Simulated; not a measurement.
# TaNiN2, a composed functional: a self-consistent calculation at fixed positions

Program: an electronic-structure code (development build), plane waves with its own PAW datasets. The cell is a known structure type with other elements put in, at an estimated volume. It was generated, and needn't be a real material.

## Input

Lengths are in Å, energies in eV and positions fractional. Keys for the starting density, mixing and convergence are left out.

```yaml
crystal:
  lattice:
    - [3.132332, 0.0, 0.0]
    - [-1.566166, 2.712683, 0.0]
    - [0.0, -1.808452, 5.805871]
  atoms:
    - { symbol: Ta, position: [0.5, 0.0, 0.5] }
    - { symbol: Ni, position: [0.0, 0.0, 0.0] }
    - { symbol: "N", position: [0.119, 0.238, 0.357] }
    - { symbol: "N", position: [0.881, 0.762, 0.643] }
kpoints:
  mp_grid: { grid: [7, 7, 3], shift: [0.0, 0.0, 0.0] }
magnetization:
  spin_polarized: false
scf:
  occupations: { method: fermi_dirac }
  lower_state_search: "off"
hamiltonian:
  pseudopotentials: { kind: paw }
  xc: { exchange: r2scan, correlation: pbe }
basis:
  ecutwfc: 500
```

## Result

- Free energy: -16557.5289 eV per cell, -4139.3822 eV per atom (its zero depends on the PAW datasets)
- Energy extrapolated to zero smearing: -16557.4948 eV per cell
- Valence electrons: 41
- k-points at the start of the run: 44
- Spin: not polarised

Electrons near each atom are the smooth valence density's integral over a sphere (radii in Å: Ta 1.40, Ni 1.38, N 1.02). The spheres may overlap, only waves up to 11 Å⁻¹ are summed, and the values aren't ionic charges.

| Atom | Electrons |
|---|---|
| Ta 1 | 12.18 |
| Ni 2 | 17.25 |
| N 3 | 5.27 |
| N 4 | 5.27 |

Long-wave Fourier components of the smooth valence density, as its integral over the cell times exp(-iG·r), in electrons:

| h k l | d, Å | Re | Im |
|---|---|---|---|
| 0 0 1 | 5.806 | 0.35 | 0.00 |
| 0 0 2 | 2.903 | 18.1 | 0.00 |
| 0 1 -1 | 2.680 | 11.9 | 0.00 |
| 1 0 0 | 2.680 | 11.9 | 0.00 |
| 1 -1 0 | 2.680 | 11.9 | 0.00 |
| 0 1 0 | 2.590 | 18.3 | 0.00 |
| 1 0 -1 | 2.590 | 18.3 | 0.00 |
| 1 -1 1 | 2.590 | 18.3 | 0.00 |
| 0 1 -2 | 2.302 | 10.9 | 0.00 |
| 1 0 1 | 2.302 | 10.9 | 0.00 |
| 1 -1 -1 | 2.302 | 10.9 | 0.00 |
| 0 1 1 | 2.140 | 3.12 | 0.00 |
| 1 0 -2 | 2.140 | 3.12 | 0.00 |
| 1 -1 2 | 2.140 | 3.12 | 0.00 |

This state isn't known to be the ground state.
